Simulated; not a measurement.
# ZrNiO6Ba2, r2SCAN: a self-consistent calculation at fixed positions

Program: an electronic-structure code (development build), plane waves with its own PAW datasets. The cell is a known structure type with other elements put in, at an estimated volume. It was generated, and needn't be a real material.

## Input

Lengths are in Å, energies in eV and positions fractional. Keys for the starting density, mixing and convergence are left out.

```yaml
crystal:
  lattice:
    - [0.0, 5.653809, 0.0]
    - [5.653809, 0.0, 0.0]
    - [2.826905, 2.826905, -4.036491]
  atoms:
    - { symbol: Zr, position: [0.5, 0.5, 0.0] }
    - { symbol: Ni, position: [0.0, 0.0, 0.0] }
    - { symbol: O, position: [0.2277, 0.2861, 0.0] }
    - { symbol: O, position: [0.2861, 0.7723, 0.0] }
    - { symbol: O, position: [0.7723, 0.7139, 0.0] }
    - { symbol: O, position: [0.7139, 0.2277, 0.0] }
    - { symbol: O, position: [0.2571, 0.2571, 0.4858] }
    - { symbol: O, position: [0.7429, 0.7429, 0.5142] }
    - { symbol: Ba, position: [0.75, 0.25, 0.5] }
    - { symbol: Ba, position: [0.25, 0.75, 0.5] }
kpoints:
  mp_grid: { grid: [4, 4, 5], shift: [0.5, 0.5, 0.5] }
magnetization:
  spin_polarized: false
scf:
  occupations: { method: fermi_dirac }
  lower_state_search: "off"
hamiltonian:
  pseudopotentials: { kind: paw }
  xc: r2scan
basis:
  ecutwfc: 500
```

## Result

- Free energy: -25389.7681 eV per cell, -2538.9768 eV per atom (its zero depends on the PAW datasets)
- Energy extrapolated to zero smearing: -25389.7467 eV per cell
- Valence electrons: 86
- k-points at the start of the run: 40
- Spin: not polarised

Electrons near each atom are the smooth valence density's integral over a sphere (radii in Å: Zr 1.40, Ni 1.38, O 0.95, Ba 1.40). The spheres may overlap, only waves up to 11 Å⁻¹ are summed, and the values aren't ionic charges.

| Atom | Electrons |
|---|---|
| Zr 1 | 11.28 |
| Ni 2 | 17.56 |
| O 3 | 5.73 |
| O 4 | 5.73 |
| O 5 | 5.73 |
| O 6 | 5.73 |
| O 7 | 5.73 |
| O 8 | 5.73 |
| Ba 9 | 7.42 |
| Ba 10 | 7.42 |

Long-wave Fourier components of the smooth valence density, as its integral over the cell times exp(-iG·r), in electrons:

| h k l | d, Å | Re | Im |
|---|---|---|---|
| 0 1 1 | 4.631 | 5.66 | 0.00 |
| 1 0 0 | 4.631 | 5.66 | 0.00 |
| 1 0 1 | 4.631 | 5.66 | 0.00 |
| 0 1 0 | 4.631 | 5.66 | 0.00 |
| 0 0 1 | 4.037 | 22.5 | 0.00 |
| 1 1 1 | 3.998 | 21.7 | 0.00 |
| 1 -1 0 | 3.998 | 21.7 | 0.00 |
| 1 1 0 | 2.841 | 15.4 | 0.00 |
| 1 1 2 | 2.841 | 15.4 | 0.00 |
| 1 -1 1 | 2.841 | 15.4 | 0.00 |
| 1 -1 -1 | 2.841 | 15.4 | 0.00 |
| 0 2 1 | 2.827 | 17.1 | 0.00 |
| 2 0 1 | 2.827 | 17.1 | 0.00 |
| 0 1 2 | 2.430 | 7.86 | 0.00 |

This state isn't known to be the ground state.
